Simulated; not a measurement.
# SiAg3, revPBE: a self-consistent calculation at fixed positions

Program: an electronic-structure code (development build), plane waves with its own PAW datasets. The system is an isolated atom, molecule or cluster in a periodic box.

## Input

Lengths are in Å, energies in eV and positions fractional. Keys for the starting density, mixing and convergence are left out.

```yaml
crystal:
  lattice:
    - [13.806908, 0.0, 0.0]
    - [0.0, 13.675476, 0.0]
    - [0.0, 0.0, 13.496124]
  atoms:
    - { symbol: Si, position: [0.576233145, 0.5183859, 0.577830385] }
    - { symbol: Ag, position: [0.524934682, 0.412410928, 0.451989936] }
    - { symbol: Ag, position: [0.591514952, 0.587589072, 0.417891492] }
    - { symbol: Ag, position: [0.408485048, 0.489574815, 0.582108508] }
kpoints:
  mp_grid: { grid: [1, 1, 1], shift: [0.0, 0.0, 0.0] }
magnetization:
  spin_polarized: false
scf:
  occupations: { method: fermi_dirac }
  lower_state_search: "off"
hamiltonian:
  pseudopotentials: { kind: paw }
  xc: revpbe
basis:
  ecutwfc: 420
```

## Result

- Free energy: -23421.7025 eV per cell, -5855.4256 eV per atom (its zero depends on the PAW datasets)
- Energy extrapolated to zero smearing: -23421.6331 eV per cell
- Valence electrons: 61
- k-points at the start of the run: 1
- Spin: not polarised

Electrons near each atom are the smooth valence density's integral over a sphere (radii in Å: Si 1.40, Ag 1.40). The spheres may overlap, only waves up to 11 Å⁻¹ are summed, and the values aren't ionic charges.

| Atom | Electrons |
|---|---|
| Si 1 | 3.27 |
| Ag 2 | 18.11 |
| Ag 3 | 18.04 |
| Ag 4 | 18.05 |

Long-wave Fourier components of the smooth valence density, as its integral over the cell times exp(-iG·r), in electrons:

| h k l | d, Å | Re | Im |
|---|---|---|---|
| 1 0 0 | 13.807 | -52.9 | 4.70 |
| 0 1 0 | 13.675 | -54.0 | -0.77 |
| 0 0 1 | 13.496 | -53.4 | -3.65 |
| 1 1 0 | 9.716 | 42.2 | -0.65 |
| 1 -1 0 | 9.716 | 51.2 | -4.71 |
| 1 0 1 | 9.651 | 56.1 | -0.46 |
| 1 0 -1 | 9.651 | 36.7 | -7.94 |
| 0 1 1 | 9.606 | 49.3 | 3.07 |
| 0 1 -1 | 9.606 | 44.9 | -0.16 |
| 1 1 1 | 7.885 | -47.4 | -0.38 |
| 1 1 -1 | 7.885 | -27.0 | 0.26 |
| 1 -1 1 | 7.885 | -51.9 | 1.37 |
| 1 -1 -1 | 7.885 | -37.3 | 8.52 |
| 2 0 0 | 6.904 | 32.6 | -7.91 |

This state isn't known to be the ground state.
